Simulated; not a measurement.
# FeF2, PBE: a self-consistent calculation at fixed positions

Program: an electronic-structure code (development build), plane waves with its own PAW datasets. The system is an isolated atom, molecule or cluster in a periodic box.

## Input

Lengths are in Å, energies in eV and positions fractional. Keys for the starting density, mixing and convergence are left out.

```yaml
crystal:
  lattice:
    - [13.17317, 0.0, 0.0]
    - [0.0, 12.34365, 0.0]
    - [0.0, 0.0, 13.068853]
  atoms:
    - { symbol: Fe, position: [0.49939206, 0.49124218, 0.500117766] }
    - { symbol: F, position: [0.413376359, 0.441156154, 0.583324034] }
    - { symbol: F, position: [0.586623641, 0.558843846, 0.416675966] }
kpoints:
  mp_grid: { grid: [1, 1, 1], shift: [0.0, 0.0, 0.0] }
magnetization:
  spin_polarized: false
scf:
  occupations: { method: fermi_dirac, width: 0.0398 }
  lower_state_search: "off"
hamiltonian:
  pseudopotentials: { kind: paw }
  xc: pbe
basis:
  ecutwfc: 420
```

## Result

- Free energy: -6092.7114 eV per cell, -2030.9038 eV per atom (its zero depends on the PAW datasets)
- Energy extrapolated to zero smearing: -6092.6176 eV per cell
- Valence electrons: 30
- k-points at the start of the run: 1
- Spin: not polarised

Electrons near each atom are the smooth valence density's integral over a sphere (radii in Å: Fe 1.40, F 0.96). The spheres may overlap, only waves up to 11 Å⁻¹ are summed, and the values aren't ionic charges.

| Atom | Electrons |
|---|---|
| Fe 1 | 16.18 |
| F 2 | 6.68 |
| F 3 | 6.62 |

Long-wave Fourier components of the smooth valence density, as its integral over the cell times exp(-iG·r), in electrons:

| h k l | d, Å | Re | Im |
|---|---|---|---|
| 1 0 0 | 13.173 | -27.4 | -0.04 |
| 0 0 1 | 13.069 | -27.5 | -0.01 |
| 0 1 0 | 12.344 | -28.4 | -0.82 |
| 1 0 1 | 9.278 | 28.9 | 0.05 |
| 1 0 -1 | 9.278 | 21.7 | 0.04 |
| 1 1 0 | 9.007 | 23.4 | 0.85 |
| 1 -1 0 | 9.007 | 28.6 | -0.77 |
| 0 1 1 | 8.974 | 28.7 | 0.81 |
| 0 1 -1 | 8.974 | 23.6 | 0.80 |
| 1 1 1 | 7.416 | -27.3 | -0.83 |
| 1 1 -1 | 7.416 | -16.4 | -0.84 |
| 1 -1 1 | 7.416 | -27.5 | 0.74 |
| 1 -1 -1 | 7.416 | -25.1 | 0.76 |
| 2 0 0 | 6.587 | 20.7 | 0.08 |

This state isn't known to be the ground state.
